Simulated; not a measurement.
# Eu4Si2S8, PBE: a self-consistent calculation at fixed positions

Program: an electronic-structure code (development build), plane waves with its own PAW datasets. The cell is disordered. It was generated, and needn't be a real material.

## Input

Lengths are in Å, energies in eV and positions fractional. Keys for the starting density, mixing and convergence are left out.

```yaml
crystal:
  lattice:
    - [7.371733, -0.810869, -0.664739]
    - [-0.163874, 6.643737, 0.997095]
    - [-1.33117, -0.857908, 7.271963]
  atoms:
    - { symbol: Eu, position: [0.445981, 0.535635, 0.803729] }
    - { symbol: Eu, position: [0.42347, 0.167436, 0.445492] }
    - { symbol: Eu, position: [0.164944, 0.912608, 0.90417] }
    - { symbol: Eu, position: [0.154441, 0.596016, 0.32094] }
    - { symbol: Si, position: [0.626492, 0.517286, 0.234567] }
    - { symbol: Si, position: [0.583873, 0.767083, 0.4604] }
    - { symbol: S, position: [0.810494, 0.047303, 0.649858] }
    - { symbol: S, position: [0.823035, 0.835365, 0.164421] }
    - { symbol: S, position: [0.052727, 0.372366, 0.857866] }
    - { symbol: S, position: [0.535265, 0.185255, 0.078885] }
    - { symbol: S, position: [0.804341, 0.54699, 0.6545] }
    - { symbol: S, position: [0.579556, 0.986689, 0.83474] }
    - { symbol: S, position: [0.865894, 0.190271, 0.060778] }
    - { symbol: S, position: [0.008603, 0.167457, 0.439674] }
kpoints:
  mp_grid: { grid: [3, 3, 3], shift: [0.0, 0.5, 0.5] }
magnetization:
  spin_polarized: false
scf:
  occupations: { method: fermi_dirac }
  lower_state_search: "off"
hamiltonian:
  pseudopotentials: { kind: paw }
  xc: pbe
basis:
  ecutwfc: 420
```

## Result

- Free energy: -43530.7421 eV per cell, -3109.3387 eV per atom (its zero depends on the PAW datasets)
- Energy extrapolated to zero smearing: -43528.9576 eV per cell
- Valence electrons: 124
- k-points at the start of the run: 14
- Spin: not polarised

Electrons near each atom are the smooth valence density's integral over a sphere (radii in Å: Eu 1.40, Si 1.40, S 1.32). The spheres may overlap, only waves up to 11 Å⁻¹ are summed, and the values aren't ionic charges.

| Atom | Electrons |
|---|---|
| Eu 1 | 14.68 |
| Eu 2 | 14.69 |
| Eu 3 | 14.63 |
| Eu 4 | 14.66 |
| Si 5 | 3.06 |
| Si 6 | 3.09 |
| S 7 | 5.21 |
| S 8 | 5.13 |
| S 9 | 5.14 |
| S 10 | 5.30 |
| S 11 | 5.14 |
| S 12 | 5.26 |
| S 13 | 5.12 |
| S 14 | 5.11 |

Long-wave Fourier components of the smooth valence density, as its integral over the cell times exp(-iG·r), in electrons:

| h k l | d, Å | Re | Im |
|---|---|---|---|
| 0 0 1 | 7.203 | 0.99 | 6.33 |
| 1 0 0 | 7.134 | -6.40 | -13.1 |
| 0 1 0 | 6.649 | 1.11 | -2.80 |
| 1 0 -1 | 5.851 | 7.95 | 8.85 |
| 1 -1 0 | 5.246 | -1.98 | -2.91 |
| 0 1 -1 | 4.888 | 7.69 | 6.98 |
| 0 1 1 | 4.883 | 2.99 | 9.53 |
| 1 -1 -1 | 4.665 | 5.25 | -11.8 |
| 1 1 0 | 4.555 | 8.37 | 13.4 |
| 1 0 1 | 4.535 | 3.87 | -8.02 |
| 1 1 -1 | 4.162 | 3.32 | -21.5 |
| 1 -1 1 | 3.914 | -1.50 | 12.1 |
| 0 0 2 | 3.601 | -2.62 | 27.6 |
| 1 1 1 | 3.598 | 32.6 | 6.21 |

This state isn't known to be the ground state.
